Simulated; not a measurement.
# Sn2Ba2Zn2, PBE: a self-consistent calculation at fixed positions

Program: an electronic-structure code (development build), plane waves with its own PAW datasets. The cell matches entry 1527804 of the Crystallography Open Database, at 0.975 times its volume per atom.

## Input

Lengths are in Å, energies in eV and positions fractional. Keys for the starting density, mixing and convergence are left out.

```yaml
crystal:
  lattice:
    - [2.330048, 4.035758, 0.0]
    - [-2.330048, 4.035758, 0.0]
    - [0.0, 0.0, 9.761506]
  atoms:
    - { symbol: Sn, position: [0.3333, 0.3334, 0.25] }
    - { symbol: Sn, position: [0.6666, 0.6667, 0.75] }
    - { symbol: Ba, position: [0.0, 0.0, 0.0] }
    - { symbol: Ba, position: [0.0, 0.0, 0.5] }
    - { symbol: Zn, position: [0.3333, 0.3334, 0.75] }
    - { symbol: Zn, position: [0.6666, 0.6667, 0.25] }
kpoints:
  mp_grid: { grid: [5, 5, 2], shift: [0.0, 0.0, 0.0] }
magnetization:
  spin_polarized: false
scf:
  occupations: { method: fermi_dirac }
  lower_state_search: "off"
hamiltonian:
  pseudopotentials: { kind: paw }
  xc: pbe
basis:
  ecutwfc: 420
```

## Result

- Free energy: -30588.6931 eV per cell, -5098.1155 eV per atom (its zero depends on the PAW datasets)
- Energy extrapolated to zero smearing: -30588.6556 eV per cell
- Valence electrons: 72
- k-points at the start of the run: 18
- Spin: not polarised

Electrons near each atom are the smooth valence density's integral over a sphere (radii in Å: Sn 1.40, Ba 1.40, Zn 1.40). The spheres may overlap, only waves up to 11 Å⁻¹ are summed, and the values aren't ionic charges.

| Atom | Electrons |
|---|---|
| Sn 1 | 12.38 |
| Sn 2 | 12.38 |
| Ba 3 | 7.37 |
| Ba 4 | 7.37 |
| Zn 5 | 11.20 |
| Zn 6 | 11.20 |

Long-wave Fourier components of the smooth valence density, as the integral over the cell of the density times exp(-iG·r), in electrons:

| h k l | d, Å | Re | Im |
|---|---|---|---|
| 0 0 2 | 4.881 | -30.4 | 0.00 |
| 0 1 0 | 4.036 | -9.40 | 0.01 |
| 1 0 0 | 4.036 | -9.40 | -0.01 |
| 1 1 0 | 4.036 | -9.39 | 0.00 |
| 0 1 1 | 3.730 | -0.58 | 0.00 |
| 0 1 -1 | 3.730 | 0.58 | 0.00 |
| 1 0 1 | 3.730 | -0.58 | 0.00 |
| 1 0 -1 | 3.730 | 0.58 | 0.00 |
| 1 1 1 | 3.730 | 0.58 | 0.00 |
| 1 1 -1 | 3.730 | -0.58 | 0.00 |
| 0 1 2 | 3.110 | 24.3 | -0.01 |
| 0 1 -2 | 3.110 | 24.3 | -0.01 |
| 1 0 2 | 3.110 | 24.3 | 0.01 |
| 1 0 -2 | 3.110 | 24.3 | 0.01 |

This state isn't known to be the ground state.
